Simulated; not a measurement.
# Mn4P4Li4, r2SCAN: a self-consistent calculation at fixed positions

Program: an electronic-structure code (development build), plane waves with its own PAW datasets. The cell is a crystal's, with a point defect. It was generated, and needn't be a real material.

## Input

Lengths are in Å, energies in eV and positions fractional. Keys for the starting density, mixing and convergence are left out.

```yaml
crystal:
  lattice:
    - [8.18391, 0.156242, 0.006402]
    - [0.078121, 4.035399, 0.002439]
    - [0.004614, 0.003516, 5.900786]
  atoms:
    - { symbol: Mn, position: [0.005163, 0.925423, 0.018546] }
    - { symbol: Mn, position: [0.473395, 0.017046, 0.027885] }
    - { symbol: Mn, position: [0.221659, 0.480558, 0.026656] }
    - { symbol: Mn, position: [0.734419, 0.50572, 0.996068] }
    - { symbol: P, position: [0.007465, 0.529719, 0.790586] }
    - { symbol: P, position: [0.514638, 0.517794, 0.788362] }
    - { symbol: Li, position: [0.259645, 0.000399, 0.231223] }
    - { symbol: P, position: [0.746414, 0.001425, 0.245983] }
    - { symbol: Li, position: [0.013702, 0.068353, 0.488564] }
    - { symbol: Li, position: [0.485283, 0.050171, 0.483255] }
    - { symbol: P, position: [0.29353, 0.531085, 0.514791] }
    - { symbol: Li, position: [0.697822, 0.543306, 0.506259] }
kpoints:
  mp_grid: { grid: [3, 5, 3], shift: [0.5, 0.0, 0.0] }
magnetization:
  spin_polarized: false
scf:
  occupations: { method: gaussian, width: 0.0102 }
  lower_state_search: "off"
hamiltonian:
  pseudopotentials: { kind: paw }
  xc: r2scan
total_charge: -2
basis:
  ecutwfc: 500
```

## Result

- Free energy: -19452.5848 eV per cell, -1621.0487 eV per atom (its zero depends on the PAW datasets)
- Energy extrapolated to zero smearing: -19452.5845 eV per cell
- Valence electrons: 94
- k-points at the start of the run: 23
- Spin: not polarised

Electrons near each atom are the smooth valence density's integral over a sphere (radii in Å: Mn 1.40, P 1.39, Li 1.40). The spheres may overlap, only waves up to 11 Å⁻¹ are summed, and the values aren't ionic charges.

| Atom | Electrons |
|---|---|
| Mn 1 | 14.76 |
| Mn 2 | 14.50 |
| Mn 3 | 14.57 |
| Mn 4 | 14.68 |
| P 5 | 4.98 |
| P 6 | 4.94 |
| Li 7 | 3.67 |
| P 8 | 4.70 |
| Li 9 | 2.67 |
| Li 10 | 3.00 |
| P 11 | 4.42 |
| Li 12 | 3.00 |

Long-wave Fourier components of the smooth valence density, as its integral over the cell times exp(-iG·r), in electrons:

| h k l | d, Å | Re | Im |
|---|---|---|---|
| 1 0 0 | 8.179 | -0.99 | -3.02 |
| 0 0 1 | 5.901 | 44.6 | -4.81 |
| 1 0 1 | 4.789 | 1.16 | -0.41 |
| 1 0 -1 | 4.782 | 4.86 | -1.43 |
| 2 0 0 | 4.090 | 0.90 | -3.91 |
| 0 1 0 | 4.033 | -2.62 | 3.58 |
| 1 1 0 | 3.674 | -3.03 | 3.85 |
| 1 -1 0 | 3.563 | 1.04 | -8.06 |
| 2 0 1 | 3.364 | 1.31 | 2.92 |
| 2 0 -1 | 3.359 | -0.11 | -9.62 |
| 0 1 1 | 3.332 | -2.29 | -6.94 |
| 0 1 -1 | 3.328 | -0.91 | 14.0 |
| 1 1 1 | 3.121 | -1.85 | 5.33 |
| 1 1 -1 | 3.116 | -6.42 | 2.08 |

This state isn't known to be the ground state.
